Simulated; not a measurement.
# SF8Si2, PBE: a self-consistent calculation at fixed positions

Program: an electronic-structure code (development build), plane waves with its own PAW datasets. The cell is a slab in vacuum. It was generated, and needn't be a real material.

## Input

Lengths are in Å, energies in eV and positions fractional. Keys for the starting density, mixing and convergence are left out.

```yaml
crystal:
  lattice:
    - [6.75981, 0.0, 0.0]
    - [-1.928156, -4.690917, 0.0]
    - [0.0, 0.0, 20.67510497]
  atoms:
    - { symbol: S, position: [0.056533, 0.031784, 0.44124197] }
    - { symbol: F, position: [0.282585, 0.643767, 0.45492936] }
    - { symbol: F, position: [0.834174, 0.428356, 0.42445871] }
    - { symbol: F, position: [0.663183, 0.830494, 0.46950634] }
    - { symbol: F, position: [0.485309, 0.243623, 0.40562359] }
    - { symbol: F, position: [0.432176, 0.504041, 0.53803961] }
    - { symbol: F, position: [0.984987, 0.269305, 0.5499287] }
    - { symbol: F, position: [0.986725, 0.723394, 0.55328237] }
    - { symbol: F, position: [0.433122, 0.946807, 0.53898303] }
    - { symbol: Si, position: [0.447161, 0.719769, 0.5015536] }
    - { symbol: Si, position: [0.975212, 0.503329, 0.59437641] }
kpoints:
  mp_grid: { grid: [3, 4, 1], shift: [0.5, 0.5, 0.0] }
magnetization:
  spin_polarized: false
scf:
  occupations: { method: fermi_dirac }
hamiltonian:
  pseudopotentials: { kind: paw }
  xc: pbe
basis:
  ecutwfc: 420
efield:
  axis: 3
  dipole_correction: true
```

## Result

- Free energy: -8630.8185 eV per cell, -784.6199 eV per atom (its zero depends on the PAW datasets)
- Energy extrapolated to zero smearing: -8630.7017 eV per cell
- Valence electrons: 70
- k-points at the start of the run: 6
- Spin: not polarised

Electrons near each atom are the smooth valence density's integral over a sphere (radii in Å: S 1.32, F 0.96, Si 1.40). The spheres may overlap, only waves up to 11 Å⁻¹ are summed, and the values aren't ionic charges.

| Atom | Electrons |
|---|---|
| S 1 | 4.50 |
| F 2 | 6.94 |
| F 3 | 6.39 |
| F 4 | 6.87 |
| F 5 | 6.40 |
| F 6 | 7.03 |
| F 7 | 6.83 |
| F 8 | 6.93 |
| F 9 | 6.94 |
| Si 10 | 13.54 |
| Si 11 | 7.40 |

Long-wave Fourier components of the smooth valence density, as its integral over the cell times exp(-iG·r), in electrons:

| h k l | d, Å | Re | Im |
|---|---|---|---|
| 0 0 1 | 20.675 | -64.7 | -2.63 |
| 0 0 2 | 10.338 | 50.5 | 4.10 |
| 0 0 3 | 6.892 | -31.5 | -3.48 |
| 1 0 0 | 6.252 | -2.37 | -2.02 |
| 1 0 1 | 5.985 | 4.34 | 6.69 |
| 1 0 -1 | 5.985 | 0.96 | -2.23 |
| 1 0 2 | 5.350 | -6.50 | -9.88 |
| 1 0 -2 | 5.350 | -0.20 | 4.38 |
| 0 0 4 | 5.169 | 12.4 | 0.50 |
| 1 -1 0 | 4.709 | -6.93 | 3.60 |
| 0 1 0 | 4.691 | -7.14 | 4.82 |
| 1 0 3 | 4.631 | 8.37 | 10.4 |
| 1 0 -3 | 4.631 | 0.03 | -3.85 |
| 1 -1 1 | 4.591 | 2.87 | -5.45 |

This state isn't known to be the ground state.
